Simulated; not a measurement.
# EuTiO3, a composed functional: a self-consistent calculation at fixed positions

Program: an electronic-structure code (development build), plane waves with its own PAW datasets. The cell is a known structure type with other elements put in, at an estimated volume. It was generated, and needn't be a real material.

## Input

Lengths are in Å, energies in eV and positions fractional. Keys for the starting density, mixing and convergence are left out.

```yaml
crystal:
  lattice:
    - [3.935364, 0.0, 0.0]
    - [0.0, 3.935364, 0.0]
    - [0.0, 0.0, 3.935364]
  atoms:
    - { symbol: Eu, position: [0.0, 0.0, 0.0], spin: 7.0 }
    - { symbol: Ti, position: [0.5, 0.5, 0.5], spin: 1.0 }
    - { symbol: O, position: [0.0, 0.5, 0.5] }
    - { symbol: O, position: [0.5, 0.0, 0.5] }
    - { symbol: O, position: [0.5, 0.5, 0.0] }
kpoints:
  mp_grid: { grid: [3, 3, 3], shift: [0, 0, 0] }
magnetization:
  spin_polarized: true
scf:
  occupations: { method: fermi_dirac }
hamiltonian:
  pseudopotentials: { kind: paw }
  xc: { preset: r2scan0, exx: 0.114 }
basis:
  ecutwfc: 500
```

## Result

The hybrid ran on the mesh above. Its free energy and density were then corrected to a 5×5×5 mesh, by adding the change that an r2SCAN run showed between the two meshes.

- Free energy: -12997.4307 eV per cell, -2599.4861 eV per atom (its zero depends on the PAW datasets)
- Valence electrons: 47
- k-points at the start of the run: 4
- Spin: collinear
- Total spin moment of the cell: about 7.1 μB

Electrons near each atom are the smooth valence density's integral over a sphere (radii in Å: Eu 1.40, Ti 1.40, O 0.95). The spheres may overlap, only waves up to 11 Å⁻¹ are summed, and the values aren't ionic charges. The spin moments are the program's own, from other spheres that don't overlap.

| Atom | Electrons | Spin moment, μB |
|---|---|---|
| Eu 1 | 14.76 | 6.74 |
| Ti 2 | 11.88 | 0.13 |
| O 3 | 5.78 | -0.03 |
| O 4 | 5.78 | -0.03 |
| O 5 | 5.78 | -0.03 |

Long-wave Fourier components of the smooth valence density, as its integral over the cell times exp(-iG·r), in electrons:

| h k l | d, Å | Re | Im |
|---|---|---|---|
| 0 0 1 | 3.935 | -1.82 | 0.00 |
| 0 1 0 | 3.935 | -1.82 | 0.00 |
| 1 0 0 | 3.935 | -1.82 | 0.00 |
| 0 1 1 | 2.783 | 11.5 | 0.00 |
| 0 1 -1 | 2.783 | 11.5 | 0.00 |
| 1 0 1 | 2.783 | 11.5 | 0.00 |
| 1 0 -1 | 2.783 | 11.5 | 0.00 |
| 1 1 0 | 2.783 | 11.5 | 0.00 |
| 1 -1 0 | 2.783 | 11.5 | 0.00 |
| 1 1 1 | 2.272 | 12.6 | 0.00 |
| 1 1 -1 | 2.272 | 12.6 | 0.00 |
| 1 -1 1 | 2.272 | 12.6 | 0.00 |
| 1 -1 -1 | 2.272 | 12.6 | 0.00 |
| 0 0 2 | 1.968 | 19.5 | 0.00 |

This state isn't known to be the ground state. A hybrid can settle in a wrong state on a partly filled d or f shell, so these values are doubtful.
